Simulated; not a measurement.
# Ga2Te4Pb, HSE06: a self-consistent calculation at fixed positions

Program: an electronic-structure code (development build), plane waves with its own PAW datasets. The cell is a known structure type with other elements put in, at an estimated volume. It was generated, and needn't be a real material.

## Input

Lengths are in Å, energies in eV and positions fractional. Keys for the starting density, mixing and convergence are left out.

```yaml
crystal:
  lattice:
    - [0.0, 6.209518, 0.0]
    - [6.209518, 0.0, 0.0]
    - [3.104759, 3.104759, -6.262264]
  atoms:
    - { symbol: Ga, position: [0.75, 0.25, 0.5] }
    - { symbol: Te, position: [0.375, 0.375, 0.75] }
    - { symbol: Te, position: [0.625, 0.125, 0.25] }
    - { symbol: Te, position: [0.875, 0.875, 0.75] }
    - { symbol: Te, position: [0.125, 0.625, 0.25] }
    - { symbol: Pb, position: [0.0, 0.0, 0.0] }
    - { symbol: Ga, position: [0.5, 0.5, 0.0] }
kpoints:
  mp_grid: { grid: [2, 2, 2], shift: [0, 0, 0] }
magnetization:
  spin_polarized: false
scf:
  occupations: { method: fermi_dirac, width: 0.1 }
hamiltonian:
  pseudopotentials: { kind: paw }
  xc: hse06
basis:
  ecutwfc: 420
```

## Result

The hybrid ran on the mesh above. Its free energy and density were then corrected to a 3×3×3 mesh, by adding the change that a PBE run showed between the two meshes.

- Free energy: -47414.2692 eV per cell, -6773.4670 eV per atom (its zero depends on the PAW datasets)
- Valence electrons: 104
- k-points at the start of the run: 4
- Spin: not polarised

Electrons near each atom are the smooth valence density's integral over a sphere (radii in Å: Ga 1.40, Te 1.40, Pb 1.40). The spheres may overlap, only waves up to 11 Å⁻¹ are summed, and the values aren't ionic charges.

| Atom | Electrons |
|---|---|
| Ga 1 | 11.89 |
| Te 2 | 14.15 |
| Te 3 | 14.15 |
| Te 4 | 14.15 |
| Te 5 | 14.15 |
| Pb 6 | 12.31 |
| Ga 7 | 11.91 |

Long-wave Fourier components of the smooth valence density, as its integral over the cell times exp(-iG·r), in electrons:

| h k l | d, Å | Re | Im |
|---|---|---|---|
| 0 0 1 | 6.262 | 11.7 | 0.00 |
| 0 1 0 | 5.563 | -0.11 | -11.3 |
| 0 1 1 | 5.563 | -0.11 | 11.3 |
| 1 0 0 | 5.563 | -0.11 | 11.3 |
| 1 0 1 | 5.563 | -0.11 | -11.3 |
| 1 1 1 | 4.391 | 9.95 | 0.00 |
| 1 -1 0 | 4.391 | 9.95 | 0.00 |
| 1 1 0 | 3.595 | 28.5 | 43.3 |
| 1 1 2 | 3.595 | 28.5 | -43.3 |
| 1 -1 1 | 3.595 | 28.5 | 43.3 |
| 1 -1 -1 | 3.595 | 28.5 | -43.3 |
| 0 1 2 | 3.465 | -1.12 | -9.51 |
| 0 1 -1 | 3.465 | -1.12 | 9.51 |
| 1 0 2 | 3.465 | -1.12 | 9.51 |

This state isn't known to be the ground state.
